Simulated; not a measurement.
# Si2Ga2Ca2O10, PBE: a self-consistent calculation at fixed positions

Program: an electronic-structure code (development build), plane waves with its own PAW datasets. The cell is a known structure type with other elements put in, then strained and with its atoms displaced. It was generated, and needn't be a real material.

## Input

Lengths are in Å, energies in eV and positions fractional. Keys for the starting density, mixing and convergence are left out.

```yaml
crystal:
  lattice:
    - [-6.839079, 0.01906, -0.033111]
    - [-1.236798, -4.276533, 2.938226]
    - [-1.260494, 4.268152, 2.915826]
  atoms:
    - { symbol: Si, position: [0.249842, 0.853271, 0.199] }
    - { symbol: Si, position: [0.7477, 0.174051, 0.810452] }
    - { symbol: Ga, position: [0.485484, 0.493705, 0.494581] }
    - { symbol: Ga, position: [0.010666, 0.495254, 0.502026] }
    - { symbol: Ca, position: [0.742391, 0.843879, 0.193146] }
    - { symbol: Ca, position: [0.24041, 0.151514, 0.835787] }
    - { symbol: O, position: [0.238619, 0.398459, 0.575978] }
    - { symbol: O, position: [0.762094, 0.609928, 0.41311] }
    - { symbol: O, position: [0.094022, 0.090592, 0.226163] }
    - { symbol: O, position: [0.421948, 0.750519, 0.887616] }
    - { symbol: O, position: [0.910101, 0.892196, 0.747129] }
    - { symbol: O, position: [0.601394, 0.226448, 0.096306] }
    - { symbol: O, position: [0.638288, 0.160927, 0.602022] }
    - { symbol: O, position: [0.869442, 0.393929, 0.81309] }
    - { symbol: O, position: [0.366018, 0.830428, 0.402739] }
    - { symbol: O, position: [0.122462, 0.59321, 0.182279] }
kpoints:
  mp_grid: { grid: [3, 4, 4], shift: [0.0, 0.5, 0.0] }
magnetization:
  spin_polarized: false
scf:
  occupations: { method: fermi_dirac }
  lower_state_search: "off"
hamiltonian:
  pseudopotentials: { kind: paw }
  xc: pbe
basis:
  ecutwfc: 420
```

## Result

- Free energy: -18152.8144 eV per cell, -1134.5509 eV per atom (its zero depends on the PAW datasets)
- Energy extrapolated to zero smearing: -18152.6221 eV per cell
- Valence electrons: 114
- k-points at the start of the run: 24
- Spin: not polarised

Electrons near each atom are the smooth valence density's integral over a sphere (radii in Å: Si 1.40, Ga 1.40, Ca 1.40, O 0.95). The spheres may overlap, only waves up to 11 Å⁻¹ are summed, and the values aren't ionic charges.

| Atom | Electrons |
|---|---|
| Si 1 | 8.60 |
| Si 2 | 9.34 |
| Ga 3 | 12.61 |
| Ga 4 | 13.57 |
| Ca 5 | 8.93 |
| Ca 6 | 8.75 |
| O 7 | 5.83 |
| O 8 | 5.66 |
| O 9 | 6.05 |
| O 10 | 5.80 |
| O 11 | 5.87 |
| O 12 | 5.91 |
| O 13 | 5.98 |
| O 14 | 5.86 |
| O 15 | 5.97 |
| O 16 | 5.72 |

Long-wave Fourier components of the smooth valence density, as its integral over the cell times exp(-iG·r), in electrons:

| h k l | d, Å | Re | Im |
|---|---|---|---|
| 1 0 0 | 6.303 | 1.39 | -0.92 |
| 0 1 0 | 4.848 | -12.8 | -0.32 |
| 0 0 1 | 4.824 | -18.2 | -0.47 |
| 1 0 1 | 4.618 | 1.92 | 1.46 |
| 1 1 0 | 4.613 | -5.21 | 1.00 |
| 0 1 -1 | 4.272 | 10.4 | -0.96 |
| 1 -1 1 | 3.548 | -1.73 | -2.82 |
| 1 1 -1 | 3.525 | 1.87 | -4.40 |
| 1 -1 0 | 3.363 | -1.70 | 2.52 |
| 1 0 -1 | 3.345 | 0.78 | 0.56 |
| 1 1 1 | 3.171 | 3.97 | -2.01 |
| 2 0 0 | 3.152 | 1.09 | -1.57 |
| 2 0 1 | 3.144 | -27.4 | -1.62 |
| 2 1 0 | 3.134 | -32.7 | -0.98 |

This state isn't known to be the ground state.
